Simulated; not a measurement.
# N4Be3Ca2, a composed functional: a self-consistent calculation at fixed positions

Program: an electronic-structure code (development build), plane waves with its own PAW datasets. The cell is a crystal's, with a point defect. It was generated, and needn't be a real material.

## Input

Lengths are in Å, energies in eV and positions fractional. Keys for the starting density, mixing and convergence are left out.

```yaml
crystal:
  lattice:
    - [-2.810916, 2.833027, 3.461989]
    - [2.84955, -2.797091, 3.46417]
    - [2.758353, 2.744528, -3.432939]
  atoms:
    - { symbol: "N", position: [0.3132, 0.834107, 0.1545] }
    - { symbol: "N", position: [0.820837, 0.668524, 0.502364] }
    - { symbol: "N", position: [0.675527, 0.13519, 0.79339] }
    - { symbol: "N", position: [0.158329, 0.322226, 0.520087] }
    - { symbol: Be, position: [0.901856, 0.388806, 0.2367] }
    - { symbol: Be, position: [0.367769, 0.123737, 0.483347] }
    - { symbol: Be, position: [0.610739, 0.896177, 0.478618] }
    - { symbol: Ca, position: [0.23187, 0.237155, 0.989779] }
    - { symbol: Ca, position: [0.749228, 0.740787, 0.008519] }
kpoints:
  mp_grid: { grid: [4, 4, 5], shift: [0.5, 0.5, 0.5] }
magnetization:
  spin_polarized: false
scf:
  occupations: { method: fermi_dirac }
  lower_state_search: "off"
hamiltonian:
  pseudopotentials: { kind: paw }
  xc:
    exchange: { pbe: { weight: 1.0, kappa: 0.969, mu: 0.1928 } }
    correlation: lyp
total_charge: 1
basis:
  ecutwfc: 420
```

## Result

- Free energy: -5443.7819 eV per cell, -604.8647 eV per atom (its zero depends on the PAW datasets)
- Energy extrapolated to zero smearing: -5443.6642 eV per cell
- Valence electrons: 45
- k-points at the start of the run: 40
- Spin: not polarised

Electrons near each atom are the smooth valence density's integral over a sphere (radii in Å: N 1.02, Be 1.31, Ca 1.40). The spheres may overlap, only waves up to 11 Å⁻¹ are summed, and the values aren't ionic charges.

| Atom | Electrons |
|---|---|
| N 1 | 4.78 |
| N 2 | 4.62 |
| N 3 | 5.04 |
| N 4 | 4.71 |
| Be 5 | 2.83 |
| Be 6 | 3.78 |
| Be 7 | 4.47 |
| Ca 8 | 8.45 |
| Ca 9 | 8.43 |

Long-wave Fourier components of the smooth valence density, as its integral over the cell times exp(-iG·r), in electrons:

| h k l | d, Å | Re | Im |
|---|---|---|---|
| 0 1 0 | 4.382 | 2.06 | -0.45 |
| 1 0 0 | 4.366 | 0.69 | 0.73 |
| 1 0 -1 | 4.334 | 1.91 | -0.52 |
| 0 1 -1 | 4.321 | -2.35 | 0.05 |
| 1 -1 0 | 3.992 | 8.95 | 0.63 |
| 0 0 1 | 3.917 | 7.06 | 0.21 |
| 1 1 -1 | 3.463 | 5.00 | -0.94 |
| 1 -1 -1 | 2.803 | 5.96 | -0.54 |
| 1 -1 1 | 2.788 | 2.93 | 0.01 |
| 0 2 -1 | 2.616 | -12.8 | -0.98 |
| 2 0 -1 | 2.615 | -13.3 | 0.18 |
| 1 1 0 | 2.614 | -13.8 | -1.82 |
| 1 1 -2 | 2.575 | -14.0 | -2.44 |
| 1 -2 0 | 2.376 | -9.11 | 0.53 |

This state isn't known to be the ground state.
